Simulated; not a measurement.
# Rh2LuSi2, PBE: a self-consistent calculation at fixed positions

Program: an electronic-structure code (development build), plane waves with its own PAW datasets. The cell is strained, with displaced atoms. It was generated, and needn't be a real material.

## Input

Lengths are in Å, energies in eV and positions fractional. Keys for the starting density, mixing and convergence are left out.

```yaml
crystal:
  lattice:
    - [-0.067222, 4.14057, -0.04165]
    - [3.962832, -0.067222, 0.020671]
    - [1.922301, 2.088059, -5.016973]
  atoms:
    - { symbol: Rh, position: [0.748037, 0.25524, 0.469091] }
    - { symbol: Rh, position: [0.217819, 0.775745, 0.505565] }
    - { symbol: Lu, position: [0.015559, 0.971744, 0.014989] }
    - { symbol: Si, position: [0.365154, 0.348488, 0.263958] }
    - { symbol: Si, position: [0.562041, 0.635878, 0.717768] }
kpoints:
  mp_grid: { grid: [5, 5, 4], shift: [0.0, 0.5, 0.5] }
magnetization:
  spin_polarized: false
scf:
  occupations: { method: fermi_dirac }
  lower_state_search: "off"
hamiltonian:
  pseudopotentials: { kind: paw }
  xc: pbe
basis:
  ecutwfc: 420
```

## Result

- Free energy: -28814.0549 eV per cell, -5762.8110 eV per atom (its zero depends on the PAW datasets)
- Energy extrapolated to zero smearing: -28814.0186 eV per cell
- Valence electrons: 67
- k-points at the start of the run: 50
- Spin: not polarised

Electrons near each atom are the smooth valence density's integral over a sphere (radii in Å: Rh 1.40, Lu 1.40, Si 1.40). The spheres may overlap, only waves up to 11 Å⁻¹ are summed, and the values aren't ionic charges.

| Atom | Electrons |
|---|---|
| Rh 1 | 16.73 |
| Rh 2 | 16.79 |
| Lu 3 | 22.81 |
| Si 4 | 4.13 |
| Si 5 | 4.02 |

Long-wave Fourier components of the smooth valence density, as its integral over the cell times exp(-iG·r), in electrons:

| h k l | d, Å | Re | Im |
|---|---|---|---|
| 0 0 1 | 5.005 | -7.76 | -4.31 |
| 1 0 1 | 3.852 | 18.0 | -4.13 |
| 1 0 0 | 3.797 | 18.7 | -2.34 |
| 0 1 0 | 3.696 | 18.2 | 3.11 |
| 0 1 1 | 3.671 | 12.1 | 1.42 |
| 1 -1 0 | 2.910 | -2.20 | -8.46 |
| 1 1 1 | 2.815 | -2.07 | -1.42 |
| 1 0 2 | 2.623 | 13.9 | -4.71 |
| 1 0 -1 | 2.573 | 12.6 | 0.01 |
| 0 1 -1 | 2.564 | 16.9 | 4.00 |
| 0 1 2 | 2.540 | 21.6 | 0.33 |
| 1 -1 1 | 2.539 | 31.3 | -0.57 |
| 0 0 2 | 2.503 | 31.0 | -0.20 |
| 1 -1 -1 | 2.493 | 32.1 | -0.56 |

This state isn't known to be the ground state.
